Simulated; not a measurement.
# MoB2, a composed functional: a self-consistent calculation at fixed positions

Program: an electronic-structure code (development build), plane waves with its own PAW datasets. The cell is a known structure type with other elements put in, then strained and with its atoms displaced. It was generated, and needn't be a real material.

## Input

Lengths are in Å, energies in eV and positions fractional. Keys for the starting density, mixing and convergence are left out.

```yaml
crystal:
  lattice:
    - [1.540146, 2.731484, -0.021874]
    - [-1.614234, 2.774259, 0.006884]
    - [-0.030649, -0.009223, 3.305524]
  atoms:
    - { symbol: Mo, position: [0.008068, 0.98147, 0.013122], spin: 2.0 }
    - { symbol: B, position: [0.333255, 0.315254, 0.502343] }
    - { symbol: B, position: [0.669906, 0.685584, 0.519204] }
kpoints:
  mp_grid: { grid: [4, 4, 3], shift: [0, 0, 0] }
magnetization:
  spin_polarized: true
scf:
  occupations: { method: gaussian, width: 0.0343 }
hamiltonian:
  pseudopotentials: { kind: paw }
  xc:
    exchange: hjs_pbesol
    correlation: pbesol
    exx: { coeff: 0.158, omega: 0.184 }
basis:
  ecutwfc: 420
```

## Result

The hybrid ran on the mesh above. Its density was then corrected to a 7×6×5 mesh, by adding the change that a PBEsol run showed between the two meshes.

- Free energy: -5216.1279 eV per cell, -1738.7093 eV per atom (its zero depends on the PAW datasets)
- Energy extrapolated to zero smearing: -5216.1279 eV per cell
- Valence electrons: 20
- k-points at the start of the run: 26
- Spin: collinear
- Total spin moment of the cell: about 0.0 μB

Electrons near each atom are the smooth valence density's integral over a sphere (radii in Å: Mo 1.40, B 1.15). The spheres may overlap, only waves up to 11 Å⁻¹ are summed, and the values aren't ionic charges. The spin moments are the program's own, from other spheres that don't overlap.

| Atom | Electrons | Spin moment, μB |
|---|---|---|
| Mo 1 | 12.81 | 0.02 |
| B 2 | 3.21 | 0.00 |
| B 3 | 3.22 | 0.00 |

Long-wave Fourier components of the smooth valence density, as the integral over the cell of the density times exp(-iG·r), in electrons:

| h k l | d, Å | Re | Im |
|---|---|---|---|
| 0 0 1 | 3.305 | 5.30 | -0.49 |
| 0 1 0 | 2.768 | 6.03 | 0.84 |
| 1 1 0 | 2.752 | 5.50 | 0.49 |
| 1 0 0 | 2.705 | 5.68 | -0.34 |
| 0 1 1 | 2.136 | 5.23 | 0.13 |
| 1 1 -1 | 2.121 | 5.47 | 0.75 |
| 1 0 -1 | 2.113 | 5.41 | 0.19 |
| 1 1 1 | 2.109 | 5.56 | -0.15 |
| 0 1 -1 | 2.109 | 5.13 | 0.96 |
| 1 0 1 | 2.074 | 5.04 | -0.65 |
| 0 0 2 | 1.653 | 3.13 | -0.51 |
| 1 2 0 | 1.605 | 2.81 | 0.47 |
| 1 -1 0 | 1.577 | 2.56 | -0.40 |
| 2 1 0 | 1.567 | 2.65 | 0.03 |

This state isn't known to be the ground state. The atoms' spin moments are those before the correction to the finer mesh.
